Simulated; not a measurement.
# Rh4La2, PBE: a self-consistent calculation at fixed positions

Program: an electronic-structure code (development build), plane waves with its own PAW datasets. The cell matches entry 1523500 of the Crystallography Open Database, at 1.018 times its volume per atom.

## Input

Lengths are in Å, energies in eV and positions fractional. Keys for the starting density, mixing and convergence are left out.

```yaml
crystal:
  lattice:
    - [0.0, 3.84662353, 3.84662353]
    - [3.84662353, 0.0, 3.84662353]
    - [3.84662353, 3.84662353, 0.0]
  atoms:
    - { symbol: Rh, position: [0.625, 0.625, 0.625], spin: 1, spin_axis: [-0.80042, -0.31359, -0.51087] }
    - { symbol: Rh, position: [0.125, 0.625, 0.625], spin: 1, spin_axis: [0.58685, -0.46812, 0.66066] }
    - { symbol: Rh, position: [0.625, 0.625, 0.125], spin: 1, spin_axis: [0.64717, 0.76154, -0.035] }
    - { symbol: Rh, position: [0.625, 0.125, 0.625], spin: 1, spin_axis: [0.39291, -0.90685, 0.1525] }
    - { symbol: La, position: [0.0, 0.0, 0.0] }
    - { symbol: La, position: [0.25, 0.25, 0.25] }
kpoints:
  mp_grid: { grid: [4, 4, 4], shift: [0.0, 0.0, 0.0] }
magnetization:
  noncollinear: true
  spin_orbit: false
scf:
  occupations: { method: fermi_dirac }
hamiltonian:
  pseudopotentials: { kind: paw }
  xc: pbe
basis:
  ecutwfc: 420
```

## Result

- Free energy: -38115.7672 eV per cell, -6352.6279 eV per atom (its zero depends on the PAW datasets)
- Energy extrapolated to zero smearing: -38115.6929 eV per cell
- Valence electrons: 90
- k-points at the start of the run: 36
- Spin: spinor wavefunctions, with every site's spin moment under 0.01 μB

Electrons near each atom are the smooth valence density's integral over a sphere (radii in Å: Rh 1.40, La 1.40). The spheres may overlap, only waves up to 11 Å⁻¹ are summed, and the values aren't ionic charges.

| Atom | Electrons |
|---|---|
| Rh 1 | 16.31 |
| Rh 2 | 16.31 |
| Rh 3 | 16.31 |
| Rh 4 | 16.31 |
| La 5 | 8.36 |
| La 6 | 8.36 |

Long-wave Fourier components of the smooth valence density, as its integral over the cell times exp(-iG·r), in electrons:

| h k l | d, Å | Re | Im |
|---|---|---|---|
| 1 1 1 | 4.442 | -12.6 | -12.6 |
| 0 0 1 | 4.442 | -12.6 | 12.6 |
| 0 1 0 | 4.442 | -12.6 | 12.6 |
| 1 0 0 | 4.442 | -12.6 | 12.6 |
| 0 1 -1 | 2.720 | 6.53 | 0.00 |
| 1 0 -1 | 2.720 | 6.53 | 0.00 |
| 1 1 2 | 2.720 | 6.53 | 0.00 |
| 1 2 1 | 2.720 | 6.53 | 0.00 |
| 1 -1 0 | 2.720 | 6.53 | 0.00 |
| 2 1 1 | 2.720 | 6.53 | 0.00 |
| 0 1 2 | 2.320 | 13.9 | 13.9 |
| 0 2 1 | 2.320 | 13.9 | 13.9 |
| 1 0 2 | 2.320 | 13.9 | 13.9 |
| 1 2 2 | 2.320 | 13.9 | -13.9 |

This state isn't known to be the ground state.
